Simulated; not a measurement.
# O2P2Te, a composed functional: a self-consistent calculation at fixed positions

Program: an electronic-structure code (development build), plane waves with its own PAW datasets. The cell is a known structure type with other elements put in, then strained and with its atoms displaced. It was generated, and needn't be a real material.

## Input

Lengths are in Å, energies in eV and positions fractional. Keys for the starting density, mixing and convergence are left out.

```yaml
crystal:
  lattice:
    - [-0.013358, 3.701623, -0.018687]
    - [3.702234, -0.013358, -0.017366]
    - [1.871921, 1.873706, -5.94756]
  atoms:
    - { symbol: O, position: [0.243453, 0.746967, 0.497632] }
    - { symbol: O, position: [0.735036, 0.22191, 0.509103] }
    - { symbol: P, position: [0.321056, 0.326199, 0.32368] }
    - { symbol: P, position: [0.656827, 0.670782, 0.674921] }
    - { symbol: Te, position: [0.023294, 0.997742, 0.011014] }
kpoints:
  mp_grid: { grid: [5, 5, 3], shift: [0.0, 0.0, 0.5] }
magnetization:
  spin_polarized: false
scf:
  occupations: { method: cold, width: 0.036 }
  lower_state_search: "off"
hamiltonian:
  pseudopotentials: { kind: paw }
  xc: { exchange: { rpbe: 0.72, pbe: 0.28 }, correlation: pbesol }
basis:
  ecutwfc: 420
```

## Result

- Free energy: -9652.4552 eV per cell, -1930.4910 eV per atom (its zero depends on the PAW datasets)
- Energy extrapolated to zero smearing: -9652.4546 eV per cell
- Valence electrons: 38
- k-points at the start of the run: 38
- Spin: not polarised

Electrons near each atom are the smooth valence density's integral over a sphere (radii in Å: O 0.95, P 1.39, Te 1.40). The spheres may overlap, only waves up to 11 Å⁻¹ are summed, and the values aren't ionic charges.

| Atom | Electrons |
|---|---|
| O 1 | 5.56 |
| O 2 | 5.57 |
| P 3 | 4.12 |
| P 4 | 4.19 |
| Te 5 | 13.99 |

Long-wave Fourier components of the smooth valence density, as its integral over the cell times exp(-iG·r), in electrons:

| h k l | d, Å | Re | Im |
|---|---|---|---|
| 0 0 1 | 5.929 | -0.67 | -0.73 |
| 1 0 1 | 3.543 | 7.89 | -2.47 |
| 0 1 1 | 3.543 | 7.71 | -0.65 |
| 0 1 0 | 3.524 | 9.28 | 0.19 |
| 1 0 0 | 3.523 | 8.08 | -1.72 |
| 0 0 2 | 2.965 | 15.9 | -1.66 |
| 1 0 2 | 2.716 | 11.0 | -2.21 |
| 0 1 2 | 2.715 | 10.9 | -1.00 |
| 0 1 -1 | 2.689 | 9.86 | 0.63 |
| 1 0 -1 | 2.688 | 11.3 | -0.46 |
| 1 -1 0 | 2.627 | 2.40 | -0.96 |
| 1 1 1 | 2.608 | 2.36 | -2.60 |
| 1 -1 1 | 2.402 | 13.9 | -2.11 |
| 1 -1 -1 | 2.401 | 14.2 | -0.78 |

This state isn't known to be the ground state.
